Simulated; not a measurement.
# S2O2CNH, PBE: a self-consistent calculation at fixed positions

Program: an electronic-structure code (development build), plane waves with its own PAW datasets. The system is an isolated atom, molecule or cluster in a periodic box.

## Input

Lengths are in Å, energies in eV and positions fractional. Keys for the starting density, mixing and convergence are left out.

```yaml
crystal:
  lattice:
    - [14.992836, 0.0, 0.0]
    - [0.0, 12.862865, 0.0]
    - [0.0, 0.0, 13.980314]
  atoms:
    - { symbol: S, position: [0.379727299, 0.442606625, 0.498125627] }
    - { symbol: O, position: [0.443269754, 0.481307142, 0.592770993] }
    - { symbol: S, position: [0.5518354, 0.456624345, 0.5619921] }
    - { symbol: C, position: [0.553943052, 0.525752907, 0.448179638] }
    - { symbol: O, position: [0.39581078, 0.549095477, 0.426138463] }
    - { symbol: "N", position: [0.485317713, 0.557393375, 0.407229007] }
    - { symbol: H, position: [0.620272701, 0.5406231, 0.41725617] }
kpoints:
  mp_grid: { grid: [1, 1, 1], shift: [0.0, 0.0, 0.0] }
magnetization:
  spin_polarized: false
scf:
  occupations: { method: fermi_dirac }
  lower_state_search: "off"
hamiltonian:
  pseudopotentials: { kind: paw }
  xc: pbe
basis:
  ecutwfc: 420
```

## Result

- Free energy: -3583.4241 eV per cell, -511.9177 eV per atom (its zero depends on the PAW datasets)
- Energy extrapolated to zero smearing: -3583.4240 eV per cell
- Valence electrons: 34
- k-points at the start of the run: 1
- Spin: not polarised

Electrons near each atom are the smooth valence density's integral over a sphere (radii in Å: S 1.32, O 0.95, C 1.06, N 1.02, H 0.66). The spheres may overlap, only waves up to 11 Å⁻¹ are summed, and the values aren't ionic charges.

| Atom | Electrons |
|---|---|
| S 1 | 5.90 |
| O 2 | 5.73 |
| S 3 | 5.73 |
| C 4 | 4.76 |
| O 5 | 5.82 |
| N 6 | 5.57 |
| H 7 | 0.84 |

Long-wave Fourier components of the smooth valence density, as its integral over the cell times exp(-iG·r), in electrons:

| h k l | d, Å | Re | Im |
|---|---|---|---|
| 1 0 0 | 14.993 | -29.3 | -6.37 |
| 0 0 1 | 13.980 | -29.8 | -1.70 |
| 0 1 0 | 12.863 | -31.6 | 0.23 |
| 1 0 1 | 10.225 | 24.8 | 6.98 |
| 1 0 -1 | 10.225 | 26.3 | 4.43 |
| 1 1 0 | 9.762 | 27.0 | 5.42 |
| 1 -1 0 | 9.762 | 27.4 | 6.30 |
| 0 1 1 | 9.466 | 30.6 | 1.49 |
| 0 1 -1 | 9.466 | 24.7 | -1.38 |
| 1 1 1 | 8.004 | -25.5 | -6.48 |
| 1 1 -1 | 8.004 | -21.5 | -3.62 |
| 1 -1 1 | 8.004 | -20.7 | -6.09 |
| 1 -1 -1 | 8.004 | -27.3 | -4.75 |
| 2 0 0 | 7.496 | 17.8 | 8.94 |

This state isn't known to be the ground state.
